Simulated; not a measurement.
# Se2Ta, PBE: a self-consistent calculation at fixed positions

Program: an electronic-structure code (development build), plane waves with its own PAW datasets. The cell is a crystal's, with a point defect. It was generated, and needn't be a real material.

## Input

Lengths are in Å, energies in eV and positions fractional. Keys for the starting density, mixing and convergence are left out.

```yaml
crystal:
  lattice:
    - [3.413918, -0.035562, -0.03071]
    - [-1.737757, 2.89454, 0.009101]
    - [-0.036683, -1.93129, 6.315035]
  atoms:
    - { symbol: Se, position: [0.283635, 0.483189, 0.776557] }
    - { symbol: Ta, position: [0.714381, 0.421694, 0.239555] }
    - { symbol: Se, position: [0.047097, 0.082507, 0.989869] }
kpoints:
  mp_grid: { grid: [6, 7, 3], shift: [0.0, 0.5, 0.5] }
magnetization:
  spin_polarized: false
scf:
  occupations: { method: fermi_dirac, width: 0.1296 }
  lower_state_search: "off"
hamiltonian:
  pseudopotentials: { kind: paw }
  xc: pbe
basis:
  ecutwfc: 420
```

## Result

- Free energy: -20865.2790 eV per cell, -6955.0930 eV per atom (its zero depends on the PAW datasets)
- Energy extrapolated to zero smearing: -20865.1862 eV per cell
- Valence electrons: 45
- k-points at the start of the run: 64
- Spin: not polarised

Electrons near each atom are the smooth valence density's integral over a sphere (radii in Å: Se 1.40, Ta 1.40). The spheres may overlap, only waves up to 11 Å⁻¹ are summed, and the values aren't ionic charges.

| Atom | Electrons |
|---|---|
| Se 1 | 15.44 |
| Ta 2 | 11.23 |
| Se 3 | 16.04 |

Long-wave Fourier components of the smooth valence density, as its integral over the cell times exp(-iG·r), in electrons:

| h k l | d, Å | Re | Im |
|---|---|---|---|
| 0 0 1 | 6.310 | 17.5 | 4.26 |
| 0 0 2 | 3.155 | -6.40 | 3.93 |
| 1 -1 0 | 2.933 | 12.0 | 6.45 |
| 1 0 0 | 2.867 | 6.42 | -7.47 |
| 0 1 -1 | 2.846 | 8.36 | -1.20 |
| 1 -1 1 | 2.817 | -5.08 | 8.92 |
| 1 0 -1 | 2.794 | -6.54 | -4.06 |
| 0 1 0 | 2.748 | -6.41 | -9.10 |
| 1 -1 -1 | 2.527 | 23.8 | -1.67 |
| 0 1 -2 | 2.463 | 21.0 | -0.01 |
| 1 0 1 | 2.458 | 22.6 | -4.16 |
| 1 0 -2 | 2.326 | 7.43 | 0.66 |
| 1 -1 2 | 2.318 | 3.49 | 0.48 |
| 0 1 1 | 2.285 | 4.88 | -9.04 |

This state isn't known to be the ground state.
